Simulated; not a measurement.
# NaNi2Pd2, PBE0: a self-consistent calculation at fixed positions

Program: an electronic-structure code (development build), plane waves with its own PAW datasets. The cell is a known structure type with other elements put in, at an estimated volume. It was generated, and needn't be a real material.

## Input

Lengths are in Å, energies in eV and positions fractional. Keys for the starting density, mixing and convergence are left out.

```yaml
crystal:
  lattice:
    - [0.0, 3.4342, 0.0]
    - [3.4342, 0.0, 0.0]
    - [1.7171, 1.7171, -5.89174]
  atoms:
    - { symbol: Na, position: [0.0, 0.0, 0.0] }
    - { symbol: Ni, position: [0.75, 0.25, 0.5] }
    - { symbol: Ni, position: [0.25, 0.75, 0.5] }
    - { symbol: Pd, position: [0.35429, 0.35429, 0.29142] }
    - { symbol: Pd, position: [0.64571, 0.64571, 0.70858] }
kpoints:
  mp_grid: { grid: [4, 4, 2], shift: [0, 0, 0] }
magnetization:
  spin_polarized: false
scf:
  occupations: { method: gaussian, width: 0.0349 }
hamiltonian:
  pseudopotentials: { kind: paw }
  xc: pbe0
basis:
  ecutwfc: 420
```

## Result

The hybrid ran on the mesh above. Its free energy and density were then corrected to a 6×6×3 mesh, by adding the change that a PBE run showed between the two meshes.

- Free energy: -27103.7178 eV per cell, -5420.7436 eV per atom (its zero depends on the PAW datasets)
- Valence electrons: 81
- k-points at the start of the run: 14
- Spin: not polarised

Electrons near each atom are the smooth valence density's integral over a sphere (radii in Å: Na 1.40, Ni 1.38, Pd 1.40). The spheres may overlap, only waves up to 11 Å⁻¹ are summed, and the values aren't ionic charges.

| Atom | Electrons |
|---|---|
| Na 1 | 8.40 |
| Ni 2 | 19.34 |
| Ni 3 | 19.34 |
| Pd 4 | 18.24 |
| Pd 5 | 18.24 |

Long-wave Fourier components of the smooth valence density, as its integral over the cell times exp(-iG·r), in electrons:

| h k l | d, Å | Re | Im |
|---|---|---|---|
| 0 0 1 | 5.892 | -33.4 | 0.00 |
| 0 1 0 | 3.297 | -8.30 | 0.00 |
| 0 1 1 | 3.297 | -8.30 | 0.00 |
| 1 0 0 | 3.297 | -8.30 | 0.00 |
| 1 0 1 | 3.297 | -8.30 | 0.00 |
| 0 0 2 | 2.946 | 13.8 | 0.00 |
| 0 1 2 | 2.585 | 25.1 | 0.00 |
| 0 1 -1 | 2.585 | 25.1 | 0.00 |
| 1 0 2 | 2.585 | 25.1 | 0.00 |
| 1 0 -1 | 2.585 | 25.1 | 0.00 |
| 1 1 1 | 2.428 | 0.88 | 0.00 |
| 1 -1 0 | 2.428 | 0.89 | 0.00 |
| 1 1 0 | 2.245 | 24.3 | 0.00 |
| 1 1 2 | 2.245 | 24.3 | 0.00 |

This state isn't known to be the ground state.
